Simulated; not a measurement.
# Sr2Ga2As2, a composed functional: a self-consistent calculation at fixed positions

Program: an electronic-structure code (development build), plane waves with its own PAW datasets. The cell is a known structure type with other elements put in, then strained and with its atoms displaced. It was generated, and needn't be a real material.

## Input

Lengths are in Å, energies in eV and positions fractional. Keys for the starting density, mixing and convergence are left out.

```yaml
crystal:
  lattice:
    - [4.210089, 0.005272, 0.005261]
    - [0.005272, 4.200651, -0.001324]
    - [0.010723, -0.002699, 8.621544]
  atoms:
    - { symbol: Sr, position: [0.979266, 0.462002, 0.292421] }
    - { symbol: Sr, position: [0.44652, 0.986741, 0.716248] }
    - { symbol: Ga, position: [0.947979, 0.96797, 0.013568] }
    - { symbol: Ga, position: [0.447994, 0.518616, 0.986486] }
    - { symbol: As, position: [0.973632, 0.517437, 0.616711] }
    - { symbol: As, position: [0.511686, 0.02482, 0.356442] }
kpoints:
  mp_grid: { grid: [4, 4, 2], shift: [0.5, 0.0, 0.5] }
magnetization:
  spin_polarized: false
scf:
  occupations: { method: gaussian, width: 0.0695 }
  lower_state_search: "off"
hamiltonian:
  pseudopotentials: { kind: paw }
  xc: { exchange: r2scan, correlation: pbe }
basis:
  ecutwfc: 500
```

## Result

- Free energy: -24417.7068 eV per cell, -4069.6178 eV per atom (its zero depends on the PAW datasets)
- Energy extrapolated to zero smearing: -24417.6989 eV per cell
- Valence electrons: 76
- k-points at the start of the run: 16
- Spin: not polarised

Electrons near each atom are the smooth valence density's integral over a sphere (radii in Å: Sr 1.40, Ga 1.40, As 1.40). The spheres may overlap, only waves up to 11 Å⁻¹ are summed, and the values aren't ionic charges.

| Atom | Electrons |
|---|---|
| Sr 1 | 8.21 |
| Sr 2 | 8.11 |
| Ga 3 | 11.76 |
| Ga 4 | 11.77 |
| As 5 | 14.00 |
| As 6 | 13.99 |

Long-wave Fourier components of the smooth valence density, as its integral over the cell times exp(-iG·r), in electrons:

| h k l | d, Å | Re | Im |
|---|---|---|---|
| 0 0 1 | 8.621 | 0.83 | -1.54 |
| 0 0 2 | 4.311 | 7.85 | 0.39 |
| 1 0 0 | 4.210 | 0.22 | 1.63 |
| 0 1 0 | 4.201 | -0.15 | 1.80 |
| 1 0 1 | 3.787 | 0.86 | 2.35 |
| 1 0 -1 | 3.779 | -4.27 | -5.79 |
| 0 1 -1 | 3.777 | 5.64 | 10.8 |
| 0 1 1 | 3.775 | -2.39 | -3.56 |
| 1 0 2 | 3.016 | 4.37 | -17.6 |
| 0 1 -2 | 3.009 | -7.24 | -8.45 |
| 1 0 -2 | 3.008 | 2.44 | 19.2 |
| 0 1 2 | 3.007 | -0.31 | 16.2 |
| 1 1 0 | 2.977 | -11.7 | 4.63 |
| 1 -1 0 | 2.970 | -11.6 | 0.79 |

This state isn't known to be the ground state.
